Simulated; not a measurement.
# La4S8H4, PBEsol: a self-consistent calculation at fixed positions

Program: an electronic-structure code (development build), plane waves with its own PAW datasets. The cell is a slab in vacuum. It was generated, and needn't be a real material.

## Input

Lengths are in Å, energies in eV and positions fractional. Keys for the starting density, mixing and convergence are left out.

```yaml
crystal:
  lattice:
    - [7.040456, 0.0, 0.0]
    - [0.074069, -7.4046, 0.0]
    - [0.0, 0.0, 23.59017389]
  atoms:
    - { symbol: La, position: [0.06481, 0.042257, 0.50424843] }
    - { symbol: La, position: [0.115635, 0.558493, 0.60434241] }
    - { symbol: La, position: [0.626533, 0.944975, 0.60357325] }
    - { symbol: La, position: [0.589747, 0.450785, 0.50496115] }
    - { symbol: S, position: [0.681345, 0.62818, 0.39565759] }
    - { symbol: S, position: [0.7393, 0.11103, 0.44106489] }
    - { symbol: S, position: [0.231524, 0.397856, 0.44289703] }
    - { symbol: S, position: [0.222217, 0.884885, 0.40990686] }
    - { symbol: H, position: [0.4496, 0.167062, 0.40166136] }
    - { symbol: H, position: [0.992066, 0.649655, 0.4416403] }
    - { symbol: H, position: [0.513182, 0.81775, 0.44206038] }
    - { symbol: H, position: [0.927981, 0.351598, 0.39908566] }
    - { symbol: S, position: [0.358562, 0.184313, 0.57574031] }
    - { symbol: S, position: [0.897891, 0.74194, 0.53493867] }
    - { symbol: S, position: [0.363113, 0.76161, 0.53563569] }
    - { symbol: S, position: [0.866582, 0.26973, 0.56914309] }
kpoints:
  mp_grid: { grid: [3, 3, 1], shift: [0.0, 0.0, 0.0] }
magnetization:
  spin_polarized: false
scf:
  occupations: { method: fermi_dirac }
hamiltonian:
  pseudopotentials: { kind: paw }
  xc: pbesol
basis:
  ecutwfc: 420
efield:
  axis: 3
  dipole_correction: true
```

## Result

- Free energy: -31792.4641 eV per cell, -1987.0290 eV per atom (its zero depends on the PAW datasets)
- Energy extrapolated to zero smearing: -31792.3464 eV per cell
- Valence electrons: 96
- k-points at the start of the run: 5
- Spin: not polarised

Electrons near each atom are the smooth valence density's integral over a sphere (radii in Å: La 1.40, S 1.32, H 0.66). The spheres may overlap, only waves up to 11 Å⁻¹ are summed, and the values aren't ionic charges.

| Atom | Electrons |
|---|---|
| La 1 | 8.33 |
| La 2 | 8.20 |
| La 3 | 8.20 |
| La 4 | 8.15 |
| S 5 | 4.91 |
| S 6 | 5.06 |
| S 7 | 5.00 |
| S 8 | 4.99 |
| H 9 | 0.36 |
| H 10 | 0.38 |
| H 11 | 0.41 |
| H 12 | 0.36 |
| S 13 | 5.32 |
| S 14 | 5.42 |
| S 15 | 5.31 |
| S 16 | 5.39 |

Long-wave Fourier components of the smooth valence density, as its integral over the cell times exp(-iG·r), in electrons:

| h k l | d, Å | Re | Im |
|---|---|---|---|
| 0 0 1 | 23.590 | -85.1 | 8.39 |
| 0 0 2 | 11.795 | 57.5 | -13.1 |
| 0 0 3 | 7.863 | -24.7 | 12.8 |
| 0 1 0 | 7.405 | 1.74 | 2.29 |
| 0 1 1 | 7.065 | -1.47 | -0.12 |
| 0 1 -1 | 7.065 | -1.94 | -1.99 |
| 1 0 0 | 7.040 | 0.99 | 0.41 |
| 1 0 1 | 6.746 | -0.77 | 0.90 |
| 1 0 -1 | 6.746 | -1.61 | -1.32 |
| 0 1 2 | 6.271 | 1.30 | -3.12 |
| 0 1 -2 | 6.271 | 1.71 | -0.31 |
| 1 0 2 | 6.045 | 1.24 | -1.88 |
| 1 0 -2 | 6.045 | 2.09 | 1.51 |
| 0 0 4 | 5.897 | -1.49 | -9.07 |

This state isn't known to be the ground state.
